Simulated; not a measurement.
# ClO4GeLi, PBE: a self-consistent calculation at fixed positions

Program: an electronic-structure code (development build), plane waves with its own PAW datasets. The cell is a known structure type with other elements put in, at an estimated volume, with no exact symmetry. It was generated, and needn't be a real material.

## Input

Lengths are in Å, energies in eV and positions fractional. Keys for the starting density, mixing and convergence are left out.

```yaml
crystal:
  lattice:
    - [0.03728825, 4.73596795, 0.07225266]
    - [4.7651103, 0.03728825, -0.0143108]
    - [2.41216875, 2.33124645, -3.57407635]
  atoms:
    - { symbol: Cl, position: [0.726878, 0.268995, 0.480624] }
    - { symbol: O, position: [0.490656, 0.353853, 0.665771] }
    - { symbol: O, position: [0.691525, 0.196015, 0.251479] }
    - { symbol: O, position: [0.792736, 0.900833, 0.770904] }
    - { symbol: O, position: [0.053812, 0.566048, 0.21649] }
    - { symbol: Ge, position: [0.98312, 0.001711, 0.984753] }
    - { symbol: Li, position: [0.504686, 0.501725, 0.994468] }
kpoints:
  mp_grid: { grid: [5, 5, 5], shift: [0.5, 0.5, 0.0] }
magnetization:
  spin_polarized: false
scf:
  occupations: { method: methfessel_paxton, width: 0.1892 }
hamiltonian:
  pseudopotentials: { kind: paw }
  xc: pbe
basis:
  ecutwfc: 420
```

## Result

- Free energy: -7833.6989 eV per cell, -1119.0998 eV per atom (its zero depends on the PAW datasets)
- Energy extrapolated to zero smearing: -7833.7019 eV per cell
- Valence electrons: 48
- k-points at the start of the run: 63
- Spin: not polarised

Electrons near each atom are the smooth valence density's integral over a sphere (radii in Å: Cl 1.28, O 0.95, Ge 1.40, Li 1.40). The spheres may overlap, only waves up to 11 Å⁻¹ are summed, and the values aren't ionic charges.

| Atom | Electrons |
|---|---|
| Cl 1 | 10.74 |
| O 2 | 6.34 |
| O 3 | 6.14 |
| O 4 | 5.80 |
| O 5 | 5.91 |
| Ge 6 | 13.51 |
| Li 7 | 3.77 |

Long-wave Fourier components of the smooth valence density, as its integral over the cell times exp(-iG·r), in electrons:

| h k l | d, Å | Re | Im |
|---|---|---|---|
| 1 0 0 | 4.013 | 7.64 | 13.2 |
| 0 1 1 | 3.986 | 7.59 | 12.5 |
| 0 1 0 | 3.962 | 6.47 | -8.05 |
| 1 0 1 | 3.901 | 11.6 | -7.28 |
| 0 0 1 | 3.602 | 7.81 | 0.19 |
| 1 1 1 | 3.385 | 4.42 | 0.91 |
| 1 -1 0 | 3.332 | 5.96 | -0.72 |
| 1 1 0 | 2.488 | 13.5 | 12.7 |
| 1 -1 -1 | 2.478 | 11.4 | -10.7 |
| 1 1 2 | 2.446 | 14.8 | -8.07 |
| 1 -1 1 | 2.415 | 10.1 | 16.7 |
| 0 2 1 | 2.382 | 1.75 | -0.83 |
| 2 0 1 | 2.367 | 2.94 | 2.65 |
| 1 0 -1 | 2.168 | 9.81 | 2.59 |

This state isn't known to be the ground state.
